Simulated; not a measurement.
# Se4Au4, PBE: a self-consistent calculation at fixed positions

Program: an electronic-structure code (development build), plane waves with its own PAW datasets. The cell is strained, with displaced atoms. It was generated, and needn't be a real material.

## Input

Lengths are in Å, energies in eV and positions fractional. Keys for the starting density, mixing and convergence are left out.

```yaml
crystal:
  lattice:
    - [-0.002163, 3.60113, 0.001552]
    - [5.956244, -1.804141, 6.6e-05]
    - [1.871527, -0.004579, -8.018217]
  atoms:
    - { symbol: Se, position: [0.319165, 0.642482, 0.315965] }
    - { symbol: Se, position: [0.661529, 0.33932, 0.680233] }
    - { symbol: Se, position: [0.404918, 0.795773, 0.725727] }
    - { symbol: Se, position: [0.593887, 0.238189, 0.276276] }
    - { symbol: Au, position: [0.322684, 0.725895, 0.000705] }
    - { symbol: Au, position: [0.680751, 0.291151, 0.97035] }
    - { symbol: Au, position: [0.078574, 0.040437, 0.707582] }
    - { symbol: Au, position: [0.957906, 0.928955, 0.301578] }
kpoints:
  mp_grid: { grid: [5, 3, 3], shift: [0.0, 0.0, 0.5] }
magnetization:
  spin_polarized: false
scf:
  occupations: { method: fermi_dirac }
  lower_state_search: "off"
hamiltonian:
  pseudopotentials: { kind: paw }
  xc: pbe
basis:
  ecutwfc: 420
```

## Result

- Free energy: -74472.2876 eV per cell, -9309.0359 eV per atom (its zero depends on the PAW datasets)
- Energy extrapolated to zero smearing: -74472.2651 eV per cell
- Valence electrons: 140
- k-points at the start of the run: 23
- Spin: not polarised

Electrons near each atom are the smooth valence density's integral over a sphere (radii in Å: Se 1.40, Au 1.40). The spheres may overlap, only waves up to 11 Å⁻¹ are summed, and the values aren't ionic charges.

| Atom | Electrons |
|---|---|
| Se 1 | 15.12 |
| Se 2 | 15.26 |
| Se 3 | 15.77 |
| Se 4 | 15.06 |
| Au 5 | 18.03 |
| Au 6 | 17.91 |
| Au 7 | 18.32 |
| Au 8 | 17.99 |

Long-wave Fourier components of the smooth valence density, as the integral over the cell of the density times exp(-iG·r), in electrons:

| h k l | d, Å | Re | Im |
|---|---|---|---|
| 0 0 1 | 8.018 | 7.60 | 3.34 |
| 0 1 0 | 5.800 | 12.7 | 1.82 |
| 0 1 1 | 5.306 | -2.13 | 4.94 |
| 0 1 -1 | 4.262 | -14.9 | -3.94 |
| 0 0 2 | 4.009 | -36.4 | 6.40 |
| 0 1 2 | 3.716 | -29.2 | -1.93 |
| 1 -1 0 | 3.440 | -22.0 | -8.15 |
| 1 0 0 | 3.438 | -17.8 | -3.40 |
| 1 -1 -1 | 3.243 | -24.9 | 4.77 |
| 1 0 1 | 3.239 | -8.92 | -2.39 |
| 1 0 -1 | 3.087 | -10.4 | 3.13 |
| 1 -1 1 | 3.086 | -14.5 | -1.94 |
| 0 1 -2 | 2.995 | -11.1 | 1.68 |
| 0 2 1 | 2.950 | -32.6 | 0.81 |

This state isn't known to be the ground state.
